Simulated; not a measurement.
# Na2Sc2Te4, a composed functional: a self-consistent calculation at fixed positions

Program: an electronic-structure code (development build), plane waves with its own PAW datasets. The cell is strained, with displaced atoms. It was generated, and needn't be a real material.

## Input

Lengths are in Å, energies in eV and positions fractional. Keys for the starting density, mixing and convergence are left out.

```yaml
crystal:
  lattice:
    - [6.58151, 3.666665, 0.108462]
    - [-2.212884, 3.699656, -0.014978]
    - [2.303652, 1.254852, 7.521393]
  atoms:
    - { symbol: Na, position: [0.008881, 0.96742, 0.004878] }
    - { symbol: Na, position: [0.494609, 0.47961, 0.008347] }
    - { symbol: Sc, position: [0.984369, 0.484472, 0.487297] }
    - { symbol: Sc, position: [0.501662, 0.009282, 0.486746] }
    - { symbol: Te, position: [0.252224, 0.541525, 0.73403] }
    - { symbol: Te, position: [0.720596, 0.034693, 0.699935] }
    - { symbol: Te, position: [0.257914, 0.964919, 0.272122] }
    - { symbol: Te, position: [0.757909, 0.498743, 0.26505] }
kpoints:
  mp_grid: { grid: [2, 3, 1], shift: [0, 0, 0] }
magnetization:
  spin_polarized: false
scf:
  occupations: { method: methfessel_paxton, width: 0.0767 }
hamiltonian:
  pseudopotentials: { kind: paw }
  xc:
    exchange: pbe
    correlation: pbe
    exx: { coeff: 0.208, omega: 0.289 }
basis:
  ecutwfc: 420
```

## Result

The hybrid ran on the mesh above. Its free energy and density were then corrected to a 3×4×3 mesh, by adding the change that a PBE run showed between the two meshes.

- Free energy: -35189.3569 eV per cell, -4398.6696 eV per atom (its zero depends on the PAW datasets)
- Valence electrons: 104
- k-points at the start of the run: 4
- Spin: not polarised

Electrons near each atom are the smooth valence density's integral over a sphere (radii in Å: Na 1.40, Sc 1.40, Te 1.40). The spheres may overlap, only waves up to 11 Å⁻¹ are summed, and the values aren't ionic charges.

| Atom | Electrons |
|---|---|
| Na 1 | 8.23 |
| Na 2 | 8.22 |
| Sc 3 | 9.25 |
| Sc 4 | 9.33 |
| Te 5 | 14.17 |
| Te 6 | 14.25 |
| Te 7 | 14.22 |
| Te 8 | 14.24 |

Long-wave Fourier components of the smooth valence density, as its integral over the cell times exp(-iG·r), in electrons:

| h k l | d, Å | Re | Im |
|---|---|---|---|
| 0 0 1 | 7.483 | -12.1 | -2.81 |
| 1 0 0 | 7.075 | -2.91 | -0.01 |
| 1 0 1 | 6.338 | 1.91 | -6.44 |
| 1 0 -1 | 4.438 | -0.06 | -1.41 |
| 0 1 0 | 4.309 | -0.23 | 2.40 |
| 1 0 2 | 3.906 | 6.99 | 3.56 |
| 0 1 -1 | 3.744 | -4.58 | 1.71 |
| 0 0 2 | 3.741 | -13.1 | -2.49 |
| 2 0 1 | 3.730 | 12.7 | -1.32 |
| 1 -1 0 | 3.725 | -11.3 | -3.71 |
| 0 1 1 | 3.724 | -1.21 | 1.91 |
| 1 1 0 | 3.637 | 4.69 | 1.05 |
| 1 -1 1 | 3.613 | -11.3 | -6.51 |
| 2 0 0 | 3.538 | -14.3 | -0.51 |

This state isn't known to be the ground state.
